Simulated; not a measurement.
# Ag2Ga2S3, a composed functional: a self-consistent calculation at fixed positions

Program: an electronic-structure code (development build), plane waves with its own PAW datasets. The cell is a crystal's, with a point defect. It was generated, and needn't be a real material.

## Input

Lengths are in Å, energies in eV and positions fractional. Keys for the starting density, mixing and convergence are left out.

```yaml
crystal:
  lattice:
    - [0.009708, 5.922877, 0.003892]
    - [5.883118, 0.009708, 0.014747]
    - [2.933221, 2.962811, -5.245555]
  atoms:
    - { symbol: Ag, position: [0.999061, 0.981468, 0.002394] }
    - { symbol: Ag, position: [0.753915, 0.2493, 0.511083] }
    - { symbol: Ga, position: [0.503881, 0.505632, 0.983707] }
    - { symbol: Ga, position: [0.258345, 0.755633, 0.483712] }
    - { symbol: S, position: [0.379428, 0.446662, 0.743681] }
    - { symbol: S, position: [0.567647, 0.115341, 0.249784] }
    - { symbol: S, position: [0.879594, 0.830113, 0.759305] }
kpoints:
  mp_grid: { grid: [4, 4, 4], shift: [0.0, 0.0, 0.5] }
magnetization:
  spin_polarized: false
scf:
  occupations: { method: fermi_dirac }
  lower_state_search: "off"
hamiltonian:
  pseudopotentials: { kind: paw }
  xc: { exchange: rpbe, correlation: pbe }
basis:
  ecutwfc: 420
```

## Result

- Free energy: -25491.8707 eV per cell, -3641.6958 eV per atom (its zero depends on the PAW datasets)
- Energy extrapolated to zero smearing: -25491.8590 eV per cell
- Valence electrons: 82
- k-points at the start of the run: 32
- Spin: not polarised

Electrons near each atom are the smooth valence density's integral over a sphere (radii in Å: Ag 1.40, Ga 1.40, S 1.32). The spheres may overlap, only waves up to 11 Å⁻¹ are summed, and the values aren't ionic charges.

| Atom | Electrons |
|---|---|
| Ag 1 | 17.89 |
| Ag 2 | 17.86 |
| Ga 3 | 12.08 |
| Ga 4 | 12.12 |
| S 5 | 5.42 |
| S 6 | 5.38 |
| S 7 | 5.37 |

Long-wave Fourier components of the smooth valence density, as its integral over the cell times exp(-iG·r), in electrons:

| h k l | d, Å | Re | Im |
|---|---|---|---|
| 0 0 1 | 5.255 | 0.10 | 5.41 |
| 1 0 0 | 5.163 | 0.83 | 7.40 |
| 1 0 1 | 5.157 | 5.29 | -1.62 |
| 0 1 0 | 5.144 | 6.83 | -3.38 |
| 0 1 1 | 5.122 | 1.78 | 0.87 |
| 1 1 1 | 4.181 | -3.87 | 5.76 |
| 1 -1 0 | 4.167 | 3.42 | -1.64 |
| 1 1 0 | 3.279 | 44.9 | 8.52 |
| 1 -1 1 | 3.269 | 44.2 | 7.38 |
| 1 1 2 | 3.264 | 45.5 | -6.90 |
| 1 -1 -1 | 3.261 | 46.6 | -11.3 |
| 1 0 -1 | 3.017 | 4.91 | -4.66 |
| 0 1 -1 | 3.017 | 4.82 | 10.0 |
| 1 0 2 | 3.014 | 9.48 | 1.10 |

This state isn't known to be the ground state.
